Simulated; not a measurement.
# BaMg4Ge3, r2SCAN: a self-consistent calculation at fixed positions

Program: an electronic-structure code (development build), plane waves with its own PAW datasets. The cell is strained, with displaced atoms. It was generated, and needn't be a real material.

## Input

Lengths are in Å, energies in eV and positions fractional. Keys for the starting density, mixing and convergence are left out.

```yaml
crystal:
  lattice:
    - [4.493333, -0.001813, 0.010516]
    - [-0.001813, 4.506074, -0.017198]
    - [0.01985, -0.032462, 8.47925]
  atoms:
    - { symbol: Ba, position: [0.980546, 0.992589, 0.994696] }
    - { symbol: Mg, position: [0.979073, 0.496605, 0.313414] }
    - { symbol: Mg, position: [0.511084, 0.005692, 0.325677] }
    - { symbol: Mg, position: [0.001195, 0.52565, 0.674412] }
    - { symbol: Mg, position: [0.491424, 0.006963, 0.685394] }
    - { symbol: Ge, position: [0.010345, 0.017116, 0.497173] }
    - { symbol: Ge, position: [0.491195, 0.490061, 0.152958] }
    - { symbol: Ge, position: [0.504641, 0.508516, 0.853386] }
kpoints:
  mp_grid: { grid: [4, 4, 2], shift: [0.5, 0.0, 0.5] }
magnetization:
  spin_polarized: false
scf:
  occupations: { method: gaussian, width: 0.0101 }
  lower_state_search: "off"
hamiltonian:
  pseudopotentials: { kind: paw }
  xc: r2scan
basis:
  ecutwfc: 500
```

## Result

- Free energy: -26582.3033 eV per cell, -3322.7879 eV per atom (its zero depends on the PAW datasets)
- Energy extrapolated to zero smearing: -26582.3033 eV per cell
- Valence electrons: 92
- k-points at the start of the run: 16
- Spin: not polarised

Electrons near each atom are the smooth valence density's integral over a sphere (radii in Å: Ba 1.40, Mg 1.40, Ge 1.40). The spheres may overlap, only waves up to 11 Å⁻¹ are summed, and the values aren't ionic charges.

| Atom | Electrons |
|---|---|
| Ba 1 | 7.40 |
| Mg 2 | 9.07 |
| Mg 3 | 9.07 |
| Mg 4 | 9.04 |
| Mg 5 | 9.05 |
| Ge 6 | 13.22 |
| Ge 7 | 13.16 |
| Ge 8 | 13.15 |

Long-wave Fourier components of the smooth valence density, as the integral over the cell of the density times exp(-iG·r), in electrons:

| h k l | d, Å | Re | Im |
|---|---|---|---|
| 0 0 1 | 8.479 | -5.04 | -0.29 |
| 0 1 0 | 4.506 | -5.75 | -0.61 |
| 1 0 0 | 4.493 | -5.89 | 0.80 |
| 0 0 2 | 4.239 | -10.9 | 0.99 |
| 0 1 -1 | 3.992 | -17.0 | 0.36 |
| 1 0 1 | 3.978 | -18.1 | 0.55 |
| 0 1 1 | 3.966 | -21.6 | 1.98 |
| 1 0 -1 | 3.963 | -20.3 | 0.95 |
| 1 -1 0 | 3.183 | 4.99 | -1.49 |
| 1 1 0 | 3.180 | 4.75 | 0.05 |
| 0 1 -2 | 3.099 | 19.8 | -2.64 |
| 1 0 2 | 3.091 | 17.4 | -1.80 |
| 1 0 -2 | 3.076 | 21.8 | 0.29 |
| 0 1 2 | 3.076 | 19.6 | 0.57 |

This state isn't known to be the ground state.
